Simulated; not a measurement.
# Na4B4F15, a composed functional: a self-consistent calculation at fixed positions

Program: an electronic-structure code (development build), plane waves with its own PAW datasets. The cell is a crystal's, with a point defect. It was generated, and needn't be a real material.

## Input

Lengths are in Å, energies in eV and positions fractional. Keys for the starting density, mixing and convergence are left out.

```yaml
crystal:
  lattice:
    - [6.830446, 6.20592, -0.055923]
    - [3.378378, -3.062732, -0.030577]
    - [0.058152, -0.002837, -6.836572]
  atoms:
    - { symbol: Na, position: [0.326677, 0.338046, 0.75115] }
    - { symbol: Na, position: [0.823596, 0.353505, 0.750322] }
    - { symbol: Na, position: [0.173774, 0.652259, 0.268087] }
    - { symbol: Na, position: [0.670961, 0.649132, 0.255281] }
    - { symbol: B, position: [0.079261, 0.837343, 0.750306] }
    - { symbol: B, position: [0.582094, 0.846714, 0.746222] }
    - { symbol: B, position: [0.415184, 0.158065, 0.240181] }
    - { symbol: B, position: [0.916847, 0.164944, 0.253041] }
    - { symbol: F, position: [0.145372, 0.714014, 0.918862] }
    - { symbol: F, position: [0.640373, 0.71258, 0.921221] }
    - { symbol: F, position: [0.360215, 0.286569, 0.415093] }
    - { symbol: F, position: [0.849008, 0.295603, 0.420251] }
    - { symbol: F, position: [0.357477, 0.277762, 0.084078] }
    - { symbol: F, position: [0.851012, 0.296279, 0.086358] }
    - { symbol: F, position: [0.14421, 0.726511, 0.583661] }
    - { symbol: F, position: [0.645951, 0.71866, 0.581544] }
    - { symbol: F, position: [0.099898, 0.137478, 0.750014] }
    - { symbol: F, position: [0.599322, 0.130189, 0.752463] }
    - { symbol: F, position: [0.398934, 0.857916, 0.253994] }
    - { symbol: F, position: [0.900947, 0.860066, 0.243682] }
    - { symbol: F, position: [0.072007, 0.19186, 0.25371] }
    - { symbol: F, position: [0.566499, 0.197743, 0.248812] }
    - { symbol: F, position: [0.93254, 0.814675, 0.753016] }
kpoints:
  mp_grid: { grid: [2, 4, 3], shift: [0.0, 0.5, 0.5] }
magnetization:
  spin_polarized: false
scf:
  occupations: { method: fermi_dirac }
  lower_state_search: "off"
hamiltonian:
  pseudopotentials: { kind: paw }
  xc: { exchange: slater, correlation: lda }
basis:
  ecutwfc: 420
```

## Result

- Free energy: -18393.8737 eV per cell, -799.7336 eV per atom (its zero depends on the PAW datasets)
- Energy extrapolated to zero smearing: -18393.8159 eV per cell
- Valence electrons: 153
- k-points at the start of the run: 12
- Spin: not polarised

Electrons near each atom are the smooth valence density's integral over a sphere (radii in Å: Na 1.40, B 1.15, F 0.96). The spheres may overlap, only waves up to 11 Å⁻¹ are summed, and the values aren't ionic charges.

| Atom | Electrons |
|---|---|
| Na 1 | 8.25 |
| Na 2 | 8.29 |
| Na 3 | 8.31 |
| Na 4 | 8.31 |
| B 5 | 6.50 |
| B 6 | 5.55 |
| B 7 | 6.63 |
| B 8 | 5.79 |
| F 9 | 6.82 |
| F 10 | 6.79 |
| F 11 | 6.83 |
| F 12 | 6.81 |
| F 13 | 6.90 |
| F 14 | 6.82 |
| F 15 | 6.85 |
| F 16 | 6.82 |
| F 17 | 6.83 |
| F 18 | 6.86 |
| F 19 | 6.83 |
| F 20 | 6.80 |
| F 21 | 6.78 |
| F 22 | 6.81 |
| F 23 | 6.84 |

Long-wave Fourier components of the smooth valence density, as its integral over the cell times exp(-iG·r), in electrons:

| h k l | d, Å | Re | Im |
|---|---|---|---|
| 1 0 0 | 9.185 | 5.15 | 2.89 |
| 0 0 1 | 6.836 | -0.87 | -6.98 |
| 1 0 1 | 5.513 | -3.06 | 6.91 |
| 1 0 -1 | 5.455 | 2.40 | -5.83 |
| 2 0 0 | 4.593 | -5.79 | -5.27 |
| 0 1 0 | 4.538 | -1.47 | -5.57 |
| 1 1 0 | 4.234 | -0.55 | 5.12 |
| 1 -1 0 | 3.921 | 4.10 | -6.74 |
| 2 0 1 | 3.831 | 14.8 | -2.74 |
| 0 1 1 | 3.802 | -3.02 | -1.11 |
| 2 0 -1 | 3.793 | -12.9 | 4.45 |
| 0 1 -1 | 3.760 | 3.74 | -0.37 |
| 1 1 1 | 3.626 | -6.54 | -0.67 |
| 1 1 -1 | 3.574 | 5.04 | 0.99 |

This state isn't known to be the ground state.
